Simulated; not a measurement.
# Al2HgSe4, PBE: a self-consistent calculation at fixed positions

Program: an electronic-structure code (development build), plane waves with its own PAW datasets. The cell is disordered. It was generated, and needn't be a real material.

## Input

Lengths are in Å, energies in eV and positions fractional. Keys for the starting density, mixing and convergence are left out.

```yaml
crystal:
  lattice:
    - [6.573805, 0.646457, 0.173331]
    - [0.552545, 5.160048, 0.202784]
    - [-0.128096, 1.021617, 5.623407]
  atoms:
    - { symbol: Al, position: [0.785459, 0.145366, 0.928432] }
    - { symbol: Hg, position: [0.565652, 0.661742, 0.059235] }
    - { symbol: Se, position: [0.230064, 0.145918, 0.057467] }
    - { symbol: Se, position: [0.087254, 0.701753, 0.793354] }
    - { symbol: Se, position: [0.904421, 0.185338, 0.419037] }
    - { symbol: Se, position: [0.693389, 0.702562, 0.54683] }
    - { symbol: Al, position: [0.327932, 0.353124, 0.485764] }
kpoints:
  mp_grid: { grid: [3, 4, 3], shift: [0.5, 0.5, 0.0] }
magnetization:
  spin_polarized: false
scf:
  occupations: { method: fermi_dirac }
  lower_state_search: "off"
hamiltonian:
  pseudopotentials: { kind: paw }
  xc: pbe
basis:
  ecutwfc: 420
```

## Result

- Free energy: -36762.4830 eV per cell, -5251.7833 eV per atom (its zero depends on the PAW datasets)
- Energy extrapolated to zero smearing: -36762.3991 eV per cell
- Valence electrons: 90
- k-points at the start of the run: 18
- Spin: not polarised

Electrons near each atom are the smooth valence density's integral over a sphere (radii in Å: Al 1.40, Hg 1.40, Se 1.40). The spheres may overlap, only waves up to 11 Å⁻¹ are summed, and the values aren't ionic charges.

| Atom | Electrons |
|---|---|
| Al 1 | 1.60 |
| Hg 2 | 18.47 |
| Se 3 | 14.71 |
| Se 4 | 14.68 |
| Se 5 | 14.71 |
| Se 6 | 14.67 |
| Al 7 | 1.54 |

Long-wave Fourier components of the smooth valence density, as its integral over the cell times exp(-iG·r), in electrons:

| h k l | d, Å | Re | Im |
|---|---|---|---|
| 1 0 0 | 6.467 | 4.26 | 7.18 |
| 0 0 1 | 5.583 | 7.06 | 0.18 |
| 0 1 0 | 4.967 | -3.10 | 14.4 |
| 1 1 0 | 4.397 | -2.62 | -25.5 |
| 1 0 -1 | 4.277 | -16.8 | -32.9 |
| 0 1 1 | 4.181 | -20.4 | -2.11 |
| 1 0 1 | 4.178 | -9.24 | -15.0 |
| 1 1 1 | 3.788 | -25.0 | -8.21 |
| 1 -1 0 | 3.600 | 23.0 | 7.26 |
| 0 1 -1 | 3.370 | 17.0 | 10.1 |
| 1 -1 -1 | 3.288 | -5.72 | 1.13 |
| 2 0 0 | 3.233 | -2.10 | -18.8 |
| 1 1 -1 | 3.196 | 14.9 | -2.83 |
| 2 1 0 | 3.005 | 22.7 | 21.4 |

This state isn't known to be the ground state.
